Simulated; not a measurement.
# Fe2As4P, PBE +U: a self-consistent calculation at fixed positions

Program: an electronic-structure code (development build), plane waves with its own PAW datasets. The cell is a crystal's, with a point defect. It was generated, and needn't be a real material.

## Input

Lengths are in Å, energies in eV and positions fractional. Keys for the starting density, mixing and convergence are left out.

```yaml
crystal:
  lattice:
    - [5.61489, -0.105864, 0.035259]
    - [-0.119535, 6.237168, -0.138489]
    - [0.01917, -0.066683, 2.988195]
  atoms:
    - { symbol: Fe, position: [0.01152, 0.997799, 0.984313], spin: 4.0 }
    - { symbol: Fe, position: [0.504551, 0.496309, 0.512898], spin: 4.0 }
    - { symbol: As, position: [0.170687, 0.364088, 0.980492] }
    - { symbol: As, position: [0.818369, 0.628426, 0.991228] }
    - { symbol: As, position: [0.686231, 0.138836, 0.490765] }
    - { symbol: As, position: [0.333436, 0.863274, 0.485851] }
    - { symbol: P, position: [0.617358, 0.914312, 0.000374] }
kpoints:
  mp_grid: { grid: [3, 3, 6], shift: [0.0, 0.5, 0.0] }
magnetization:
  spin_polarized: true
scf:
  occupations: { method: fermi_dirac }
hamiltonian:
  pseudopotentials: { kind: paw }
  xc: pbe
  hubbard:
    projectors: all-electron-ortho-atomic
    sites: [{ species: Fe, l: d, u_eff: 6.9 }]
basis:
  ecutwfc: 420
```

## Result

- Free energy: -29128.9176 eV per cell, -4161.2739 eV per atom (its zero depends on the PAW datasets)
- Energy extrapolated to zero smearing: -29128.8704 eV per cell
- Valence electrons: 97
- k-points at the start of the run: 28
- Spin: collinear
- Total spin moment of the cell: about 5.3 μB

Electrons near each atom are the smooth valence density's integral over a sphere (radii in Å: Fe 1.40, As 1.40, P 1.39). The spheres may overlap, only waves up to 11 Å⁻¹ are summed, and the values aren't ionic charges. The spin moments are the program's own, from other spheres that don't overlap.

| Atom | Electrons | Spin moment, μB |
|---|---|---|
| Fe 1 | 15.97 | 2.59 |
| Fe 2 | 15.84 | 2.57 |
| As 3 | 14.09 | -0.08 |
| As 4 | 14.49 | -0.06 |
| As 5 | 14.93 | 0.00 |
| As 6 | 14.64 | 0.00 |
| P 7 | 6.26 | 0.02 |

Long-wave Fourier components of the smooth valence density, as its integral over the cell times exp(-iG·r), in electrons:

| h k l | d, Å | Re | Im |
|---|---|---|---|
| 0 1 0 | 6.229 | 2.58 | 1.33 |
| 1 0 0 | 5.612 | -2.71 | 2.96 |
| 1 -1 0 | 4.250 | 11.1 | 2.37 |
| 1 1 0 | 4.093 | 10.0 | -2.26 |
| 0 2 0 | 3.115 | 19.2 | 2.43 |
| 0 0 1 | 2.986 | 1.70 | 2.36 |
| 2 0 0 | 2.806 | -0.88 | -3.13 |
| 1 -2 0 | 2.768 | -32.7 | 2.19 |
| 0 1 -1 | 2.740 | -2.67 | 2.88 |
| 1 2 0 | 2.681 | 32.0 | -1.19 |
| 1 0 1 | 2.648 | 37.0 | 1.17 |
| 0 1 1 | 2.647 | -1.16 | -0.86 |
| 1 0 -1 | 2.623 | 36.0 | -1.95 |
| 2 -1 0 | 2.595 | 21.3 | -1.59 |

This state isn't known to be the ground state.
